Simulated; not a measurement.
# Ti2K2S4, a composed functional: a self-consistent calculation at fixed positions

Program: an electronic-structure code (development build), plane waves with its own PAW datasets. The cell is a known structure type with other elements put in, at an estimated volume. It was generated, and needn't be a real material.

## Input

Lengths are in Å, energies in eV and positions fractional. Keys for the starting density, mixing and convergence are left out.

```yaml
crystal:
  lattice:
    - [3.58490933, 5.73474186, 0.0]
    - [3.58490933, -5.73474186, 0.0]
    - [2.15486417, 0.0, -5.02767127]
  atoms:
    - { symbol: Ti, position: [0.002, 0.998, 0.75] }
    - { symbol: Ti, position: [0.998, 0.002, 0.25] }
    - { symbol: K, position: [0.359, 0.641, 0.75] }
    - { symbol: K, position: [0.641, 0.359, 0.25] }
    - { symbol: S, position: [0.295, 0.077, 0.877] }
    - { symbol: S, position: [0.923, 0.705, 0.623] }
    - { symbol: S, position: [0.705, 0.923, 0.123] }
    - { symbol: S, position: [0.077, 0.295, 0.377] }
kpoints:
  mp_grid: { grid: [3, 3, 4], shift: [0.5, 0.5, 0.5] }
magnetization:
  spin_polarized: false
scf:
  occupations: { method: fermi_dirac }
  lower_state_search: "off"
hamiltonian:
  pseudopotentials: { kind: paw }
  xc: { exchange: { slater: 0.36, b88: 0.64 }, correlation: lyp }
basis:
  ecutwfc: 420
```

## Result

- Free energy: -11555.0959 eV per cell, -1444.3870 eV per atom (its zero depends on the PAW datasets)
- Energy extrapolated to zero smearing: -11555.0078 eV per cell
- Valence electrons: 66
- k-points at the start of the run: 12
- Spin: not polarised

Electrons near each atom are the smooth valence density's integral over a sphere (radii in Å: Ti 1.40, K 1.40, S 1.32). The spheres may overlap, only waves up to 11 Å⁻¹ are summed, and the values aren't ionic charges.

| Atom | Electrons |
|---|---|
| Ti 1 | 11.73 |
| Ti 2 | 11.73 |
| K 3 | 7.81 |
| K 4 | 7.81 |
| S 5 | 5.53 |
| S 6 | 5.53 |
| S 7 | 5.53 |
| S 8 | 5.53 |

Long-wave Fourier components of the smooth valence density, as its integral over the cell times exp(-iG·r), in electrons:

| h k l | d, Å | Re | Im |
|---|---|---|---|
| 1 -1 0 | 5.735 | 21.4 | 0.00 |
| 1 0 0 | 5.714 | 17.1 | 0.00 |
| 0 1 0 | 5.714 | 17.1 | 0.00 |
| 1 0 1 | 4.642 | 6.32 | 0.00 |
| 0 1 1 | 4.642 | -6.32 | 0.00 |
| 1 -1 1 | 3.780 | -1.22 | 0.00 |
| 1 -1 -1 | 3.780 | 1.22 | 0.00 |
| 2 -1 0 | 3.307 | 23.2 | 0.00 |
| 1 -2 0 | 3.307 | 23.2 | 0.00 |
| 1 1 0 | 3.295 | 18.1 | 0.00 |
| 1 0 -1 | 3.262 | -15.8 | 0.00 |
| 0 1 -1 | 3.262 | 15.8 | 0.00 |
| 2 -1 1 | 3.054 | 1.69 | 0.00 |
| 1 -2 -1 | 3.054 | -1.69 | 0.00 |

This state isn't known to be the ground state.
